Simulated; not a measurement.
# Al2HgSe4, PBE: a self-consistent calculation at fixed positions

Program: an electronic-structure code (development build), plane waves with its own PAW datasets. The cell matches entry 1537368 of the Crystallography Open Database, at 1.022 times its volume per atom.

## Input

Lengths are in Å, energies in eV and positions fractional. Keys for the starting density, mixing and convergence are left out.

```yaml
crystal:
  lattice:
    - [0.0, 5.750243, 0.0]
    - [5.750243, 0.0, 0.0]
    - [2.875122, 2.875122, -5.409742]
  atoms:
    - { symbol: Al, position: [0.75, 0.25, 0.5] }
    - { symbol: Hg, position: [0.0, 0.0, 0.0] }
    - { symbol: Se, position: [0.403, 0.413, 0.724] }
    - { symbol: Se, position: [0.587, 0.127, 0.276] }
    - { symbol: Se, position: [0.873, 0.863, 0.724] }
    - { symbol: Se, position: [0.137, 0.597, 0.276] }
    - { symbol: Al, position: [0.5, 0.5, 0.0] }
kpoints:
  mp_grid: { grid: [4, 4, 4], shift: [0.0, 0.0, 0.0] }
magnetization:
  spin_polarized: false
scf:
  occupations: { method: fermi_dirac }
  lower_state_search: "off"
hamiltonian:
  pseudopotentials: { kind: paw }
  xc: pbe
basis:
  ecutwfc: 420
```

## Result

- Free energy: -36769.5763 eV per cell, -5252.7966 eV per atom (its zero depends on the PAW datasets)
- Energy extrapolated to zero smearing: -36769.5763 eV per cell
- Valence electrons: 90
- k-points at the start of the run: 14
- Spin: not polarised

Electrons near each atom are the smooth valence density's integral over a sphere (radii in Å: Al 1.40, Hg 1.40, Se 1.40). The spheres may overlap, only waves up to 11 Å⁻¹ are summed, and the values aren't ionic charges.

| Atom | Electrons |
|---|---|
| Al 1 | 2.24 |
| Hg 2 | 18.61 |
| Se 3 | 15.16 |
| Se 4 | 15.16 |
| Se 5 | 15.16 |
| Se 6 | 15.16 |
| Al 7 | 2.29 |

Long-wave Fourier components of the smooth valence density, as its integral over the cell times exp(-iG·r), in electrons:

| h k l | d, Å | Re | Im |
|---|---|---|---|
| 0 0 1 | 5.410 | 7.87 | 0.00 |
| 0 1 0 | 5.078 | 10.6 | -0.24 |
| 1 0 0 | 5.078 | 10.6 | 0.24 |
| 0 1 1 | 5.078 | 10.6 | 0.24 |
| 1 0 1 | 5.078 | 10.6 | -0.24 |
| 1 -1 0 | 4.066 | 15.9 | 0.00 |
| 1 1 1 | 4.066 | 15.9 | 0.00 |
| 1 1 0 | 3.250 | 14.4 | 44.5 |
| 1 -1 -1 | 3.250 | 14.4 | -44.5 |
| 1 1 2 | 3.250 | 14.4 | -44.5 |
| 1 -1 1 | 3.250 | 14.4 | 44.5 |
| 1 0 -1 | 3.055 | 17.0 | -1.06 |
| 0 1 2 | 3.055 | 17.0 | -1.06 |
| 0 1 -1 | 3.055 | 17.0 | 1.06 |

This state isn't known to be the ground state.
